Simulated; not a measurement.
# F6NaMnCs2, PBE: a self-consistent calculation at fixed positions

Program: an electronic-structure code (development build), plane waves with its own PAW datasets. The cell is strained, with displaced atoms. It was generated, and needn't be a real material.

## Input

Lengths are in Å, energies in eV and positions fractional. Keys for the starting density, mixing and convergence are left out.

```yaml
crystal:
  lattice:
    - [-0.008249, 4.446104, 4.439048]
    - [4.435405, 0.014545, 4.416254]
    - [4.406306, 4.394211, 0.043644]
  atoms:
    - { symbol: F, position: [0.823807, 0.188297, 0.216204] }
    - { symbol: F, position: [0.206053, 0.81505, 0.2198] }
    - { symbol: F, position: [0.275149, 0.776557, 0.742203] }
    - { symbol: F, position: [0.757161, 0.224436, 0.771578] }
    - { symbol: F, position: [0.202222, 0.222901, 0.804435] }
    - { symbol: F, position: [0.762355, 0.792611, 0.219276] }
    - { symbol: Na, position: [0.546528, 0.471719, 0.489144] }
    - { symbol: Mn, position: [0.993374, 0.989681, 0.992657] }
    - { symbol: Cs, position: [0.210526, 0.272874, 0.24201] }
    - { symbol: Cs, position: [0.772921, 0.745869, 0.726838] }
kpoints:
  mp_grid: { grid: [4, 4, 4], shift: [0.0, 0.0, 0.5] }
magnetization:
  spin_polarized: false
scf:
  occupations: { method: fermi_dirac }
  lower_state_search: "off"
hamiltonian:
  pseudopotentials: { kind: paw }
  xc: pbe
basis:
  ecutwfc: 420
```

## Result

- Free energy: -21584.8580 eV per cell, -2158.4858 eV per atom (its zero depends on the PAW datasets)
- Energy extrapolated to zero smearing: -21584.6688 eV per cell
- Valence electrons: 84
- k-points at the start of the run: 32
- Spin: not polarised

Electrons near each atom are the smooth valence density's integral over a sphere (radii in Å: F 0.96, Na 1.40, Mn 1.40, Cs 1.40). The spheres may overlap, only waves up to 11 Å⁻¹ are summed, and the values aren't ionic charges.

| Atom | Electrons |
|---|---|
| F 1 | 6.71 |
| F 2 | 6.68 |
| F 3 | 6.66 |
| F 4 | 6.69 |
| F 5 | 6.69 |
| F 6 | 6.71 |
| Na 7 | 8.27 |
| Mn 8 | 15.04 |
| Cs 9 | 6.72 |
| Cs 10 | 6.71 |

Long-wave Fourier components of the smooth valence density, as its integral over the cell times exp(-iG·r), in electrons:

| h k l | d, Å | Re | Im |
|---|---|---|---|
| 1 0 0 | 5.129 | 14.0 | 2.73 |
| 1 1 1 | 5.117 | 9.09 | 2.04 |
| 0 1 0 | 5.094 | 14.1 | -0.68 |
| 0 0 1 | 5.049 | 11.0 | 0.01 |
| 0 1 1 | 4.425 | 22.6 | -2.86 |
| 1 0 1 | 4.412 | 22.3 | -5.69 |
| 1 1 0 | 4.405 | 22.5 | -2.86 |
| 2 1 1 | 3.141 | 11.8 | -6.08 |
| 1 -1 0 | 3.138 | 14.6 | 0.97 |
| 1 2 1 | 3.130 | 13.8 | 2.41 |
| 1 0 -1 | 3.114 | 14.4 | 1.11 |
| 1 1 2 | 3.111 | 12.6 | 1.25 |
| 0 1 -1 | 3.094 | 14.4 | 0.99 |
| 2 0 1 | 2.677 | 0.92 | 1.93 |

This state isn't known to be the ground state.
